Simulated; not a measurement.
# N3O6CdCs, PBE: a self-consistent calculation at fixed positions

Program: an electronic-structure code (development build), plane waves with its own PAW datasets. The cell matches entry 1531096 of the Crystallography Open Database, at 1.025 times its volume per atom.

## Input

Lengths are in Å, energies in eV and positions fractional. Keys for the starting density, mixing and convergence are left out.

```yaml
crystal:
  lattice:
    - [3.896645, 2.249726, 3.164496]
    - [-3.896645, 2.249726, 3.164496]
    - [0.0, -4.499461, 3.164496]
  atoms:
    - { symbol: "N", position: [0.0395, 0.0897, 0.4851] }
    - { symbol: "N", position: [0.4851, 0.0395, 0.0897] }
    - { symbol: "N", position: [0.0897, 0.4851, 0.0395] }
    - { symbol: O, position: [0.8699, 0.0041, 0.6095] }
    - { symbol: O, position: [0.6095, 0.8699, 0.0041] }
    - { symbol: O, position: [0.0041, 0.6095, 0.8699] }
    - { symbol: Cd, position: [0.0194, 0.0193, 0.0194] }
    - { symbol: O, position: [0.2497, 0.0769, 0.5715] }
    - { symbol: O, position: [0.5715, 0.2497, 0.0769] }
    - { symbol: O, position: [0.0769, 0.5715, 0.2497] }
    - { symbol: Cs, position: [0.5553, 0.5552, 0.5553] }
kpoints:
  mp_grid: { grid: [3, 3, 3], shift: [0.5, 0.5, 0.5] }
magnetization:
  spin_polarized: false
scf:
  occupations: { method: fermi_dirac }
  lower_state_search: "off"
hamiltonian:
  pseudopotentials: { kind: paw }
  xc: pbe
basis:
  ecutwfc: 420
```

## Result

- Free energy: -18473.3970 eV per cell, -1679.3997 eV per atom (its zero depends on the PAW datasets)
- Energy extrapolated to zero smearing: -18473.3969 eV per cell
- Valence electrons: 80
- k-points at the start of the run: 14
- Spin: not polarised

Electrons near each atom are the smooth valence density's integral over a sphere (radii in Å: N 1.02, O 0.95, Cd 1.40, Cs 1.40). The spheres may overlap, only waves up to 11 Å⁻¹ are summed, and the values aren't ionic charges.

| Atom | Electrons |
|---|---|
| N 1 | 6.02 |
| N 2 | 6.02 |
| N 3 | 6.02 |
| O 4 | 5.96 |
| O 5 | 5.96 |
| O 6 | 5.96 |
| Cd 7 | 18.51 |
| O 8 | 5.93 |
| O 9 | 5.93 |
| O 10 | 5.93 |
| Cs 11 | 6.70 |

Long-wave Fourier components of the smooth valence density, as its integral over the cell times exp(-iG·r), in electrons:

| h k l | d, Å | Re | Im |
|---|---|---|---|
| 0 0 1 | 5.501 | 19.8 | -2.10 |
| 1 0 0 | 5.501 | 19.8 | -2.10 |
| 0 1 0 | 5.501 | 19.8 | -2.09 |
| 1 -1 0 | 3.897 | 11.5 | -0.92 |
| 0 1 -1 | 3.897 | 11.5 | -0.90 |
| 1 0 -1 | 3.897 | 11.5 | 0.91 |
| 1 0 1 | 3.883 | 5.62 | 3.10 |
| 0 1 1 | 3.883 | 5.62 | 3.11 |
| 1 1 0 | 3.883 | 5.62 | 3.11 |
| 1 -1 1 | 3.180 | -5.91 | 6.95 |
| 1 -1 -1 | 3.180 | -5.90 | -6.96 |
| 1 1 -1 | 3.180 | -5.90 | 6.96 |
| 1 1 1 | 3.164 | 1.30 | 10.7 |
| 0 0 2 | 2.750 | 26.0 | -14.6 |

This state isn't known to be the ground state.
